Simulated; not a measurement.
# B4F4H4Hg4, PBE: a self-consistent calculation at fixed positions

Program: an electronic-structure code (development build), plane waves with its own PAW datasets. The cell is a known structure type with other elements put in, then strained and with its atoms displaced. It was generated, and needn't be a real material.

## Input

Lengths are in Å, energies in eV and positions fractional. Keys for the starting density, mixing and convergence are left out.

```yaml
crystal:
  lattice:
    - [4.751543, -7.0e-06, -0.024218]
    - [-8.0e-06, 5.656831, -0.001987]
    - [-0.033461, -0.002302, 6.522219]
  atoms:
    - { symbol: B, position: [0.53326, 0.093281, 0.124166] }
    - { symbol: B, position: [0.967941, 0.904846, 0.621686] }
    - { symbol: B, position: [0.036383, 0.403307, 0.881309] }
    - { symbol: B, position: [0.467399, 0.59736, 0.375457] }
    - { symbol: F, position: [0.40656, 0.109971, 0.624789] }
    - { symbol: F, position: [0.090918, 0.892325, 0.123002] }
    - { symbol: F, position: [0.910376, 0.391092, 0.372974] }
    - { symbol: F, position: [0.589014, 0.610582, 0.876372] }
    - { symbol: H, position: [0.348006, 0.009215, 0.131219] }
    - { symbol: H, position: [0.140257, 0.995934, 0.626789] }
    - { symbol: H, position: [0.861334, 0.494625, 0.872937] }
    - { symbol: H, position: [0.640537, 0.507729, 0.368292] }
    - { symbol: Hg, position: [0.249052, 0.504928, 0.612283] }
    - { symbol: Hg, position: [0.257349, 0.492664, 0.114089] }
    - { symbol: Hg, position: [0.750594, 0.995536, 0.38015] }
    - { symbol: Hg, position: [0.754282, 0.006783, 0.879684] }
kpoints:
  mp_grid: { grid: [4, 3, 3], shift: [0.0, 0.5, 0.0] }
magnetization:
  spin_polarized: false
scf:
  occupations: { method: fermi_dirac }
  lower_state_search: "off"
hamiltonian:
  pseudopotentials: { kind: paw }
  xc: pbe
basis:
  ecutwfc: 420
```

## Result

- Free energy: -59149.4968 eV per cell, -3696.8435 eV per atom (its zero depends on the PAW datasets)
- Energy extrapolated to zero smearing: -59149.4021 eV per cell
- Valence electrons: 124
- k-points at the start of the run: 19
- Spin: not polarised

Electrons near each atom are the smooth valence density's integral over a sphere (radii in Å: B 1.15, F 0.96, H 0.66, Hg 1.40). The spheres may overlap, only waves up to 11 Å⁻¹ are summed, and the values aren't ionic charges.

| Atom | Electrons |
|---|---|
| B 1 | 3.40 |
| B 2 | 3.46 |
| B 3 | 3.47 |
| B 4 | 3.47 |
| F 5 | 6.69 |
| F 6 | 6.70 |
| F 7 | 6.69 |
| F 8 | 6.69 |
| H 9 | 0.99 |
| H 10 | 1.03 |
| H 11 | 1.01 |
| H 12 | 1.03 |
| Hg 13 | 18.91 |
| Hg 14 | 18.98 |
| Hg 15 | 18.96 |
| Hg 16 | 18.92 |

Long-wave Fourier components of the smooth valence density, as its integral over the cell times exp(-iG·r), in electrons:

| h k l | d, Å | Re | Im |
|---|---|---|---|
| 0 0 1 | 6.522 | 0.02 | -0.28 |
| 0 1 0 | 5.657 | 0.09 | -0.51 |
| 1 0 0 | 4.751 | -0.06 | -0.27 |
| 0 1 -1 | 4.275 | 0.12 | 5.65 |
| 0 1 1 | 4.272 | -0.07 | 6.21 |
| 1 0 -1 | 3.859 | -0.30 | 7.35 |
| 1 0 1 | 3.822 | -0.28 | -7.13 |
| 1 -1 0 | 3.638 | 1.27 | 46.1 |
| 1 1 0 | 3.638 | 0.95 | 45.8 |
| 0 0 2 | 3.261 | 5.77 | 0.27 |
| 1 1 -1 | 3.189 | 6.41 | 4.42 |
| 1 -1 -1 | 3.187 | 6.39 | -4.42 |
| 1 -1 1 | 3.167 | 6.52 | 4.31 |
| 1 1 1 | 3.166 | 6.33 | -4.86 |

This state isn't known to be the ground state.
